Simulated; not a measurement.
# Ir8P4, a composed functional: a self-consistent calculation at fixed positions

Program: an electronic-structure code (development build), plane waves with its own PAW datasets. The cell is a known structure type with other elements put in, at an estimated volume. It was generated, and needn't be a real material.

## Input

Lengths are in Å, energies in eV and positions fractional. Keys for the starting density, mixing and convergence are left out.

```yaml
crystal:
  lattice:
    - [6.912348, 0.0, 0.0]
    - [0.0, 5.904341, 0.0]
    - [0.0, 0.0, 3.665481]
  atoms:
    - { symbol: Ir, position: [0.333, 0.97, 0.25] }
    - { symbol: Ir, position: [0.667, 0.03, 0.75] }
    - { symbol: Ir, position: [0.833, 0.53, 0.75] }
    - { symbol: Ir, position: [0.167, 0.47, 0.25] }
    - { symbol: P, position: [0.9, 0.25, 0.25] }
    - { symbol: P, position: [0.1, 0.75, 0.75] }
    - { symbol: P, position: [0.4, 0.25, 0.75] }
    - { symbol: P, position: [0.6, 0.75, 0.25] }
    - { symbol: Ir, position: [0.93, 0.862, 0.25] }
    - { symbol: Ir, position: [0.07, 0.138, 0.75] }
    - { symbol: Ir, position: [0.43, 0.638, 0.75] }
    - { symbol: Ir, position: [0.57, 0.362, 0.25] }
kpoints:
  mp_grid: { grid: [3, 3, 5], shift: [0.0, 0.0, 0.0] }
magnetization:
  spin_polarized: false
scf:
  occupations: { method: fermi_dirac }
  lower_state_search: "off"
hamiltonian:
  pseudopotentials: { kind: paw }
  xc: { exchange: r2scan, correlation: pbesol }
basis:
  ecutwfc: 500
```

## Result

- Free energy: -98740.8809 eV per cell, -8228.4067 eV per atom (its zero depends on the PAW datasets)
- Energy extrapolated to zero smearing: -98740.7724 eV per cell
- Valence electrons: 156
- k-points at the start of the run: 12
- Spin: not polarised

Electrons near each atom are the smooth valence density's integral over a sphere (radii in Å: Ir 1.40, P 1.39). The spheres may overlap, only waves up to 11 Å⁻¹ are summed, and the values aren't ionic charges.

| Atom | Electrons |
|---|---|
| Ir 1 | 16.40 |
| Ir 2 | 16.40 |
| Ir 3 | 16.40 |
| Ir 4 | 16.40 |
| P 5 | 6.04 |
| P 6 | 6.04 |
| P 7 | 6.04 |
| P 8 | 6.04 |
| Ir 9 | 16.80 |
| Ir 10 | 16.80 |
| Ir 11 | 16.80 |
| Ir 12 | 16.80 |

Long-wave Fourier components of the smooth valence density, as the integral over the cell of the density times exp(-iG·r), in electrons:

| h k l | d, Å | Re | Im |
|---|---|---|---|
| 1 1 0 | 4.489 | 4.98 | 0.00 |
| 1 -1 0 | 4.489 | 4.98 | 0.00 |
| 2 0 0 | 3.456 | 8.96 | 0.00 |
| 1 0 1 | 3.238 | -14.1 | 0.00 |
| 1 0 -1 | 3.238 | 14.1 | 0.00 |
| 2 1 0 | 2.983 | -23.2 | 0.00 |
| 2 -1 0 | 2.983 | 23.2 | 0.00 |
| 0 2 0 | 2.952 | 23.6 | 0.00 |
| 1 1 1 | 2.839 | 17.5 | 0.00 |
| 1 1 -1 | 2.839 | -17.5 | 0.00 |
| 1 -1 1 | 2.839 | -17.5 | 0.00 |
| 1 -1 -1 | 2.839 | 17.5 | 0.00 |
| 1 2 0 | 2.715 | -3.57 | 0.00 |
| 1 -2 0 | 2.715 | 3.57 | 0.00 |

This state isn't known to be the ground state.
